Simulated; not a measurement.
# K2F6CoNa, PBE: a self-consistent calculation at fixed positions

Program: an electronic-structure code (development build), plane waves with its own PAW datasets. The cell is a known structure type with other elements put in, then strained and with its atoms displaced. It was generated, and needn't be a real material.

## Input

Lengths are in Å, energies in eV and positions fractional. Keys for the starting density, mixing and convergence are left out.

```yaml
crystal:
  lattice:
    - [0.081357, 4.184205, 4.278979]
    - [4.296037, 0.03308, 4.327255]
    - [4.271644, 4.208089, 0.057473]
  atoms:
    - { symbol: K, position: [0.251699, 0.261622, 0.237337] }
    - { symbol: K, position: [0.746853, 0.757048, 0.751175] }
    - { symbol: F, position: [0.752554, 0.247989, 0.242878] }
    - { symbol: F, position: [0.246495, 0.771373, 0.226097] }
    - { symbol: F, position: [0.238735, 0.763553, 0.762103] }
    - { symbol: F, position: [0.756673, 0.240604, 0.761725] }
    - { symbol: F, position: [0.240694, 0.227516, 0.771358] }
    - { symbol: F, position: [0.767733, 0.748849, 0.241092] }
    - { symbol: Co, position: [0.01437, 0.000498, 0.001484] }
    - { symbol: Na, position: [0.517651, 0.497136, 0.51131] }
kpoints:
  mp_grid: { grid: [4, 4, 4], shift: [0.5, 0.0, 0.0] }
magnetization:
  spin_polarized: false
scf:
  occupations: { method: gaussian, width: 0.0225 }
  lower_state_search: "off"
hamiltonian:
  pseudopotentials: { kind: paw }
  xc: pbe
basis:
  ecutwfc: 420
```

## Result

- Free energy: -14545.4249 eV per cell, -1454.5425 eV per atom (its zero depends on the PAW datasets)
- Energy extrapolated to zero smearing: -14545.4249 eV per cell
- Valence electrons: 86
- k-points at the start of the run: 32
- Spin: not polarised

Electrons near each atom are the smooth valence density's integral over a sphere (radii in Å: K 1.40, F 0.96, Co 1.39, Na 1.40). The spheres may overlap, only waves up to 11 Å⁻¹ are summed, and the values aren't ionic charges.

| Atom | Electrons |
|---|---|
| K 1 | 7.81 |
| K 2 | 7.81 |
| F 3 | 6.65 |
| F 4 | 6.67 |
| F 5 | 6.66 |
| F 6 | 6.66 |
| F 7 | 6.66 |
| F 8 | 6.65 |
| Co 9 | 16.62 |
| Na 10 | 8.64 |

Long-wave Fourier components of the smooth valence density, as its integral over the cell times exp(-iG·r), in electrons:

| h k l | d, Å | Re | Im |
|---|---|---|---|
| 1 1 1 | 4.952 | 8.98 | -0.20 |
| 0 1 0 | 4.900 | 9.47 | -0.18 |
| 0 0 1 | 4.865 | 11.0 | 0.41 |
| 1 0 0 | 4.828 | 8.73 | -0.41 |
| 1 1 0 | 4.273 | 21.3 | -2.63 |
| 0 1 1 | 4.242 | 21.3 | 0.83 |
| 1 0 1 | 4.179 | 21.1 | -4.30 |
| 1 2 1 | 3.049 | 18.3 | -3.85 |
| 1 1 2 | 2.997 | 18.0 | -2.97 |
| 2 1 1 | 2.991 | 17.7 | -3.90 |
| 0 1 -1 | 2.985 | 18.4 | -0.92 |
| 1 0 -1 | 2.974 | 18.1 | -2.72 |
| 1 -1 0 | 2.957 | 17.9 | -3.40 |
| 2 2 1 | 2.592 | 3.49 | -0.76 |

This state isn't known to be the ground state.
